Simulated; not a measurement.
# Tb3Mn3SiGa2, PBE: a self-consistent calculation at fixed positions

Program: an electronic-structure code (development build), plane waves with its own PAW datasets. The cell is strained, with displaced atoms. It was generated, and needn't be a real material.

## Input

Lengths are in Å, energies in eV and positions fractional. Keys for the starting density, mixing and convergence are left out.

```yaml
crystal:
  lattice:
    - [7.115072, 0.022802, 0.055229]
    - [-3.537789, 6.17059, 0.011558]
    - [0.033769, 0.027657, 4.34331]
  atoms:
    - { symbol: Tb, position: [0.5475, 0.965861, 0.433953] }
    - { symbol: Tb, position: [0.482342, 0.504703, 0.501677] }
    - { symbol: Tb, position: [0.999601, 0.538598, 0.453346] }
    - { symbol: Mn, position: [0.247177, 0.996887, 0.992362] }
    - { symbol: Mn, position: [0.710739, 0.76477, 0.03297] }
    - { symbol: Mn, position: [0.989979, 0.192324, 0.961875] }
    - { symbol: Si, position: [0.972752, 0.981808, 0.426974] }
    - { symbol: Ga, position: [0.24891, 0.633589, 0.010568] }
    - { symbol: Ga, position: [0.67151, 0.369274, 0.085129] }
kpoints:
  mp_grid: { grid: [3, 3, 4], shift: [0.0, 0.0, 0.5] }
magnetization:
  spin_polarized: false
scf:
  occupations: { method: fermi_dirac }
  lower_state_search: "off"
hamiltonian:
  pseudopotentials: { kind: paw }
  xc: pbe
basis:
  ecutwfc: 420
```

## Result

- Free energy: -49711.4220 eV per cell, -5523.4913 eV per atom (its zero depends on the PAW datasets)
- Energy extrapolated to zero smearing: -49710.1663 eV per cell
- Valence electrons: 132
- k-points at the start of the run: 18
- Spin: not polarised

Electrons near each atom are the smooth valence density's integral over a sphere (radii in Å: Tb 1.40, Mn 1.40, Si 1.40, Ga 1.40). The spheres may overlap, only waves up to 11 Å⁻¹ are summed, and the values aren't ionic charges.

| Atom | Electrons |
|---|---|
| Tb 1 | 16.93 |
| Tb 2 | 17.00 |
| Tb 3 | 17.03 |
| Mn 4 | 14.13 |
| Mn 5 | 14.43 |
| Mn 6 | 14.23 |
| Si 7 | 3.19 |
| Ga 8 | 12.32 |
| Ga 9 | 12.15 |

Long-wave Fourier components of the smooth valence density, as its integral over the cell times exp(-iG·r), in electrons:

| h k l | d, Å | Re | Im |
|---|---|---|---|
| 1 0 0 | 6.183 | -7.72 | 2.64 |
| 0 1 0 | 6.181 | -9.61 | 9.62 |
| 1 -1 0 | 6.150 | -6.83 | 7.20 |
| 0 0 1 | 4.343 | 12.9 | -16.4 |
| 1 0 1 | 3.587 | 23.4 | 1.50 |
| 1 1 0 | 3.576 | -0.38 | -13.8 |
| 0 1 1 | 3.575 | 19.9 | -1.17 |
| 1 -1 1 | 3.559 | 7.88 | 5.06 |
| 2 -1 0 | 3.557 | -13.6 | 14.0 |
| 1 -2 0 | 3.556 | 4.97 | 2.98 |
| 1 -1 -1 | 3.535 | 15.7 | -11.7 |
| 0 1 -1 | 3.533 | 12.2 | -6.85 |
| 1 0 -1 | 3.521 | 6.88 | -10.7 |
| 2 0 0 | 3.091 | 10.6 | -15.6 |

This state isn't known to be the ground state.
